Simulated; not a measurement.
# Cr2, r2SCAN: a self-consistent calculation at fixed positions

Program: an electronic-structure code (development build), plane waves with its own PAW datasets. The cell is a known structure type with other elements put in, at an estimated volume. It was generated, and needn't be a real material.

## Input

Lengths are in Å, energies in eV and positions fractional. Keys for the starting density, mixing and convergence are left out.

```yaml
crystal:
  lattice:
    - [0.0, 3.529718, 3.529718]
    - [1.764859, 0.0, 1.764859]
    - [1.764859, 1.764859, 0.0]
  atoms:
    - { symbol: Cr, position: [0.0, 0.0, 0.0] }
    - { symbol: Cr, position: [0.5, 0.0, 0.0] }
kpoints:
  mp_grid: { grid: [5, 9, 9], shift: [0.5, 0.0, 0.0] }
magnetization:
  spin_polarized: false
scf:
  occupations: { method: fermi_dirac }
hamiltonian:
  pseudopotentials: { kind: paw }
  xc: r2scan
basis:
  ecutwfc: 500
```

## Result

- Free energy: -6763.9797 eV per cell, -3381.9899 eV per atom (its zero depends on the PAW datasets)
- Energy extrapolated to zero smearing: -6763.9304 eV per cell
- Valence electrons: 28
- k-points at the start of the run: 115
- Spin: not polarised

Electrons near each atom are the smooth valence density's integral over a sphere (radii in Å: Cr 1.40). The spheres may overlap, only waves up to 11 Å⁻¹ are summed, and the values aren't ionic charges.

| Atom | Electrons |
|---|---|
| Cr 1 | 14.18 |
| Cr 2 | 14.18 |

Long-wave Fourier components of the smooth valence density, as its integral over the cell times exp(-iG·r), in electrons:

| h k l | d, Å | Re | Im |
|---|---|---|---|
| 0 0 1 | 2.038 | 13.4 | 0.00 |
| 0 1 0 | 2.038 | 13.4 | 0.00 |
| 2 0 0 | 2.038 | 13.4 | 0.00 |
| 2 1 1 | 2.038 | 13.4 | 0.00 |
| 0 1 1 | 1.765 | 11.2 | 0.00 |
| 2 0 1 | 1.765 | 11.2 | 0.00 |
| 2 1 0 | 1.765 | 11.2 | 0.00 |
| 0 1 -1 | 1.248 | 6.27 | 0.00 |
| 2 0 -1 | 1.248 | 6.27 | 0.00 |
| 2 1 2 | 1.248 | 6.27 | 0.00 |
| 2 -1 0 | 1.248 | 6.27 | 0.00 |
| 2 2 1 | 1.248 | 6.27 | 0.00 |
| 4 1 1 | 1.248 | 6.27 | 0.00 |
| 0 1 2 | 1.064 | 3.95 | 0.00 |

This state isn't known to be the ground state.
